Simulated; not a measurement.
# Nd4In2Ga10, PBE: a self-consistent calculation at fixed positions

Program: an electronic-structure code (development build), plane waves with its own PAW datasets. The cell is a known structure type with other elements put in, then strained and with its atoms displaced. It was generated, and needn't be a real material.

## Input

Lengths are in Å, energies in eV and positions fractional. Keys for the starting density, mixing and convergence are left out.

```yaml
crystal:
  lattice:
    - [4.61687, -0.022115, 0.051029]
    - [2.349465, -8.58018, -0.029216]
    - [-0.103976, -0.060108, -9.037645]
  atoms:
    - { symbol: Nd, position: [0.78219, 0.420563, 0.741449] }
    - { symbol: Nd, position: [0.198213, 0.59294, 0.243487] }
    - { symbol: Nd, position: [0.998944, 0.009759, 0.992445] }
    - { symbol: Nd, position: [0.01266, 0.970149, 0.508826] }
    - { symbol: In, position: [0.45643, 0.119476, 0.758472] }
    - { symbol: In, position: [0.556433, 0.906782, 0.256249] }
    - { symbol: Ga, position: [0.193032, 0.648216, 0.879266] }
    - { symbol: Ga, position: [0.834811, 0.323285, 0.395605] }
    - { symbol: Ga, position: [0.83454, 0.357297, 0.094167] }
    - { symbol: Ga, position: [0.188861, 0.64143, 0.623177] }
    - { symbol: Ga, position: [0.338812, 0.303699, 0.982722] }
    - { symbol: Ga, position: [0.699585, 0.68819, 0.503868] }
    - { symbol: Ga, position: [0.684435, 0.69662, 0.025808] }
    - { symbol: Ga, position: [0.35563, 0.30468, 0.532324] }
    - { symbol: Ga, position: [0.607293, 0.797035, 0.736209] }
    - { symbol: Ga, position: [0.351841, 0.210185, 0.258834] }
kpoints:
  mp_grid: { grid: [4, 2, 2], shift: [0.5, 0.0, 0.5] }
magnetization:
  spin_polarized: false
scf:
  occupations: { method: fermi_dirac }
  lower_state_search: "off"
hamiltonian:
  pseudopotentials: { kind: paw }
  xc: pbe
basis:
  ecutwfc: 420
```

## Result

- Free energy: -78349.1421 eV per cell, -4896.8214 eV per atom (its zero depends on the PAW datasets)
- Energy extrapolated to zero smearing: -78347.8503 eV per cell
- Valence electrons: 212
- k-points at the start of the run: 8
- Spin: not polarised

Electrons near each atom are the smooth valence density's integral over a sphere (radii in Å: Nd 1.40, In 1.40, Ga 1.40). The spheres may overlap, only waves up to 11 Å⁻¹ are summed, and the values aren't ionic charges.

| Atom | Electrons |
|---|---|
| Nd 1 | 11.58 |
| Nd 2 | 11.46 |
| Nd 3 | 11.49 |
| Nd 4 | 11.49 |
| In 5 | 11.68 |
| In 6 | 11.57 |
| Ga 7 | 12.11 |
| Ga 8 | 12.02 |
| Ga 9 | 12.06 |
| Ga 10 | 12.27 |
| Ga 11 | 12.15 |
| Ga 12 | 12.22 |
| Ga 13 | 12.02 |
| Ga 14 | 12.12 |
| Ga 15 | 12.10 |
| Ga 16 | 12.08 |

Long-wave Fourier components of the smooth valence density, as its integral over the cell times exp(-iG·r), in electrons:

| h k l | d, Å | Re | Im |
|---|---|---|---|
| 0 0 1 | 9.035 | -1.15 | 6.13 |
| 0 1 0 | 8.568 | -16.4 | -0.62 |
| 0 1 1 | 6.259 | -17.6 | -5.79 |
| 0 1 -1 | 6.177 | 15.3 | 1.08 |
| 0 0 2 | 4.518 | 7.96 | -6.37 |
| 1 1 0 | 4.468 | -20.9 | 3.49 |
| 1 0 0 | 4.446 | -10.9 | -0.51 |
| 0 2 0 | 4.284 | -33.9 | -0.82 |
| 1 1 -1 | 4.035 | 6.13 | -6.33 |
| 1 0 -1 | 4.030 | -0.98 | 3.03 |
| 0 1 2 | 4.018 | 0.60 | 3.71 |
| 1 1 1 | 3.976 | -6.96 | 2.07 |
| 0 1 -2 | 3.975 | -12.3 | -8.88 |
| 1 0 1 | 3.950 | 2.95 | -6.00 |

This state isn't known to be the ground state.
